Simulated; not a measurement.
# Ni4Ho2, a composed functional: a self-consistent calculation at fixed positions

Program: an electronic-structure code (development build), plane waves with its own PAW datasets. The cell is a known structure type with other elements put in, at an estimated volume. It was generated, and needn't be a real material.

## Input

Lengths are in Å, energies in eV and positions fractional. Keys for the starting density, mixing and convergence are left out.

```yaml
crystal:
  lattice:
    - [0.0, 3.553805, 3.553805]
    - [3.553805, 0.0, 3.553805]
    - [3.553805, 3.553805, 0.0]
  atoms:
    - { symbol: Ni, position: [0.625, 0.625, 0.625] }
    - { symbol: Ni, position: [0.125, 0.625, 0.625] }
    - { symbol: Ni, position: [0.625, 0.625, 0.125] }
    - { symbol: Ni, position: [0.625, 0.125, 0.625] }
    - { symbol: Ho, position: [0.0, 0.0, 0.0] }
    - { symbol: Ho, position: [0.25, 0.25, 0.25] }
kpoints:
  mp_grid: { grid: [5, 5, 5], shift: [0.0, 0.0, 0.0] }
magnetization:
  spin_polarized: false
scf:
  occupations: { method: tetrahedron }
  lower_state_search: "off"
hamiltonian:
  pseudopotentials: { kind: paw }
  xc: { exchange: { pbe: 0.47, b88: 0.53 }, correlation: lyp }
basis:
  ecutwfc: 420
```

## Result

- Free energy: -46028.2284 eV per cell, -7671.3714 eV per atom (its zero depends on the PAW datasets)
- Valence electrons: 114
- k-points at the start of the run: 10
- Spin: not polarised

Electrons near each atom are the smooth valence density's integral over a sphere (radii in Å: Ni 1.38, Ho 1.40). The spheres may overlap, only waves up to 11 Å⁻¹ are summed, and the values aren't ionic charges.

| Atom | Electrons |
|---|---|
| Ni 1 | 17.78 |
| Ni 2 | 17.78 |
| Ni 3 | 17.78 |
| Ni 4 | 17.78 |
| Ho 5 | 19.06 |
| Ho 6 | 19.06 |

Long-wave Fourier components of the smooth valence density, as its integral over the cell times exp(-iG·r), in electrons:

| h k l | d, Å | Re | Im |
|---|---|---|---|
| 0 1 0 | 4.104 | -5.57 | 5.57 |
| 1 0 0 | 4.104 | -5.57 | 5.57 |
| 0 0 1 | 4.104 | -5.57 | 5.57 |
| 1 1 1 | 4.104 | -5.57 | -5.57 |
| 0 1 -1 | 2.513 | 23.7 | 0.00 |
| 1 0 -1 | 2.513 | 23.7 | 0.00 |
| 1 2 1 | 2.513 | 23.7 | 0.00 |
| 1 -1 0 | 2.513 | 23.7 | 0.00 |
| 2 1 1 | 2.513 | 23.7 | 0.00 |
| 1 1 2 | 2.513 | 23.7 | 0.00 |
| 0 2 1 | 2.143 | 25.8 | 25.8 |
| 1 2 0 | 2.143 | 25.8 | 25.8 |
| 2 0 1 | 2.143 | 25.8 | 25.8 |
| 2 1 0 | 2.143 | 25.8 | 25.8 |

A later search on this cell and these settings reached a state 8.1 meV per atom lower, so the state above isn't the ground state.
